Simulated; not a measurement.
# PKPtS2, r2SCAN: a self-consistent calculation at fixed positions

Program: an electronic-structure code (development build), plane waves with its own PAW datasets. The cell is a crystal's, with a point defect. It was generated, and needn't be a real material.

## Input

Lengths are in Å, energies in eV and positions fractional. Keys for the starting density, mixing and convergence are left out.

```yaml
crystal:
  lattice:
    - [-0.001388, 4.1e-05, 3.398829]
    - [4.443415, -3.352506, 1.697562]
    - [4.449824, 3.35915, -1.701186]
  atoms:
    - { symbol: P, position: [0.507729, 0.691545, 0.689954] }
    - { symbol: K, position: [0.521313, 0.29316, 0.326041] }
    - { symbol: Pt, position: [0.019782, 0.979433, 0.019253] }
    - { symbol: S, position: [0.685663, 0.799852, 0.198052] }
    - { symbol: S, position: [0.313088, 0.196154, 0.78134] }
kpoints:
  mp_grid: { grid: [6, 4, 4], shift: [0.0, 0.0, 0.0] }
magnetization:
  spin_polarized: false
scf:
  occupations: { method: fermi_dirac }
  lower_state_search: "off"
hamiltonian:
  pseudopotentials: { kind: paw }
  xc: r2scan
basis:
  ecutwfc: 500
```

## Result

- Free energy: -16649.0528 eV per cell, -3329.8106 eV per atom (its zero depends on the PAW datasets)
- Energy extrapolated to zero smearing: -16649.0078 eV per cell
- Valence electrons: 44
- k-points at the start of the run: 52
- Spin: not polarised

Electrons near each atom are the smooth valence density's integral over a sphere (radii in Å: P 1.39, K 1.40, Pt 1.40, S 1.32). The spheres may overlap, only waves up to 11 Å⁻¹ are summed, and the values aren't ionic charges.

| Atom | Electrons |
|---|---|
| P 1 | 3.84 |
| K 2 | 7.91 |
| Pt 3 | 17.83 |
| S 4 | 6.04 |
| S 5 | 5.55 |

Long-wave Fourier components of the smooth valence density, as its integral over the cell times exp(-iG·r), in electrons:

| h k l | d, Å | Re | Im |
|---|---|---|---|
| 0 0 1 | 5.361 | 12.8 | -4.72 |
| 0 1 0 | 5.353 | 14.7 | -1.59 |
| 0 1 1 | 4.447 | 15.1 | 3.12 |
| 0 1 -1 | 3.356 | 13.8 | 4.34 |
| 1 0 -1 | 3.176 | 8.31 | -2.95 |
| 1 1 0 | 3.174 | 8.37 | 3.02 |
| 1 0 0 | 3.032 | 2.19 | -0.62 |
| 1 1 -1 | 3.032 | 3.25 | 1.16 |
| 0 1 2 | 2.713 | 15.9 | -0.12 |
| 0 2 1 | 2.710 | 16.2 | 3.22 |
| 0 0 2 | 2.681 | 2.38 | -0.06 |
| 0 2 0 | 2.677 | 1.32 | 3.77 |
| 1 0 -2 | 2.507 | 12.1 | 3.44 |
| 1 -1 -1 | 2.505 | 11.4 | 0.64 |

This state isn't known to be the ground state.
